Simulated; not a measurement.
# Ag2Pd2, a composed functional: a self-consistent calculation at fixed positions

Program: an electronic-structure code (development build), plane waves with its own PAW datasets. The cell is a known structure type with other elements put in, at an estimated volume. It was generated, and needn't be a real material.

## Input

Lengths are in Å, energies in eV and positions fractional. Keys for the starting density, mixing and convergence are left out.

```yaml
crystal:
  lattice:
    - [4.37461521, 0.0, 0.0]
    - [0.0, 4.37461521, 0.0]
    - [0.0, 0.0, 3.57011327]
  atoms:
    - { symbol: Ag, position: [0.0, 0.5, 0.5] }
    - { symbol: Ag, position: [0.5, 0.0, 0.5] }
    - { symbol: Pd, position: [0.0, 0.0, 0.0] }
    - { symbol: Pd, position: [0.5, 0.5, 0.0] }
kpoints:
  mp_grid: { grid: [4, 4, 5], shift: [0.0, 0.0, 0.5] }
magnetization:
  spin_polarized: false
scf:
  occupations: { method: fermi_dirac, width: 0.1211 }
  lower_state_search: "off"
hamiltonian:
  pseudopotentials: { kind: paw }
  xc: { exchange: { pbe: 0.78, b88: 0.22 }, correlation: pbe }
basis:
  ecutwfc: 420
```

## Result

- Free energy: -29142.6441 eV per cell, -7285.6610 eV per atom (its zero depends on the PAW datasets)
- Energy extrapolated to zero smearing: -29142.5687 eV per cell
- Valence electrons: 74
- k-points at the start of the run: 18
- Spin: not polarised

Electrons near each atom are the smooth valence density's integral over a sphere (radii in Å: Ag 1.40, Pd 1.40). The spheres may overlap, only waves up to 11 Å⁻¹ are summed, and the values aren't ionic charges.

| Atom | Electrons |
|---|---|
| Ag 1 | 18.10 |
| Ag 2 | 18.10 |
| Pd 3 | 17.15 |
| Pd 4 | 17.15 |

Long-wave Fourier components of the smooth valence density, as its integral over the cell times exp(-iG·r), in electrons:

| h k l | d, Å | Re | Im |
|---|---|---|---|
| 0 0 1 | 3.570 | -1.91 | 0.00 |
| 1 1 0 | 3.093 | -1.93 | 0.00 |
| 1 -1 0 | 3.093 | -1.93 | 0.00 |
| 1 1 1 | 2.338 | 38.5 | 0.00 |
| 1 1 -1 | 2.338 | 38.5 | 0.00 |
| 1 -1 1 | 2.338 | 38.5 | 0.00 |
| 1 -1 -1 | 2.338 | 38.5 | 0.00 |
| 0 2 0 | 2.187 | 35.6 | 0.00 |
| 2 0 0 | 2.187 | 35.6 | 0.00 |
| 0 2 1 | 1.865 | -1.83 | 0.00 |
| 0 2 -1 | 1.865 | -1.83 | 0.00 |
| 2 0 1 | 1.865 | -1.83 | 0.00 |
| 2 0 -1 | 1.865 | -1.83 | 0.00 |
| 0 0 2 | 1.785 | 26.4 | 0.00 |

This state isn't known to be the ground state.
